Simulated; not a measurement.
# B2Ru3Tb, r2SCAN: a self-consistent calculation at fixed positions

Program: an electronic-structure code (development build), plane waves with its own PAW datasets. The cell is a known structure type with other elements put in, at an estimated volume. It was generated, and needn't be a real material.

## Input

Lengths are in Å, energies in eV and positions fractional. Keys for the starting density, mixing and convergence are left out.

```yaml
crystal:
  lattice:
    - [2.77205, 4.801331, 0.0]
    - [-2.77205, 4.801331, 0.0]
    - [0.0, 0.0, 3.059549]
  atoms:
    - { symbol: B, position: [0.3333, 0.3334, 0.0] }
    - { symbol: B, position: [0.6666, 0.6667, 0.0] }
    - { symbol: Ru, position: [0.5, 0.5, 0.5] }
    - { symbol: Ru, position: [0.5, 0.0, 0.5] }
    - { symbol: Ru, position: [0.0, 0.5, 0.5] }
    - { symbol: Tb, position: [0.0, 0.0, 0.0] }
kpoints:
  mp_grid: { grid: [4, 4, 6], shift: [0.0, 0.0, 0.5] }
magnetization:
  spin_polarized: false
scf:
  occupations: { method: fermi_dirac }
  lower_state_search: "off"
hamiltonian:
  pseudopotentials: { kind: paw }
  xc: r2scan
basis:
  ecutwfc: 500
```

## Result

- Free energy: -27938.6447 eV per cell, -4656.4408 eV per atom (its zero depends on the PAW datasets)
- Energy extrapolated to zero smearing: -27938.5100 eV per cell
- Valence electrons: 73
- k-points at the start of the run: 21
- Spin: not polarised

Electrons near each atom are the smooth valence density's integral over a sphere (radii in Å: B 1.15, Ru 1.40, Tb 1.40). The spheres may overlap, only waves up to 11 Å⁻¹ are summed, and the values aren't ionic charges.

| Atom | Electrons |
|---|---|
| B 1 | 3.07 |
| B 2 | 3.07 |
| Ru 3 | 15.45 |
| Ru 4 | 15.44 |
| Ru 5 | 15.44 |
| Tb 6 | 16.87 |

Long-wave Fourier components of the smooth valence density, as its integral over the cell times exp(-iG·r), in electrons:

| h k l | d, Å | Re | Im |
|---|---|---|---|
| 0 0 1 | 3.059 | -14.9 | 0.00 |
| 1 -1 0 | 2.772 | 4.11 | 0.00 |
| 1 2 0 | 2.772 | 4.11 | 0.00 |
| 2 1 0 | 2.772 | 4.11 | 0.00 |
| 0 1 1 | 2.580 | 17.4 | 0.00 |
| 0 1 -1 | 2.580 | 17.4 | 0.00 |
| 1 0 1 | 2.580 | 17.4 | 0.00 |
| 1 0 -1 | 2.580 | 17.4 | 0.00 |
| 1 1 1 | 2.580 | 17.4 | 0.00 |
| 1 1 -1 | 2.580 | 17.4 | 0.00 |
| 0 2 0 | 2.401 | 31.2 | 0.00 |
| 2 0 0 | 2.401 | 31.2 | 0.00 |
| 2 2 0 | 2.401 | 31.2 | 0.00 |
| 1 -1 1 | 2.054 | 15.1 | 0.00 |

A later search on this cell and these settings reached a state 116 meV per atom lower, so the state above isn't the ground state.
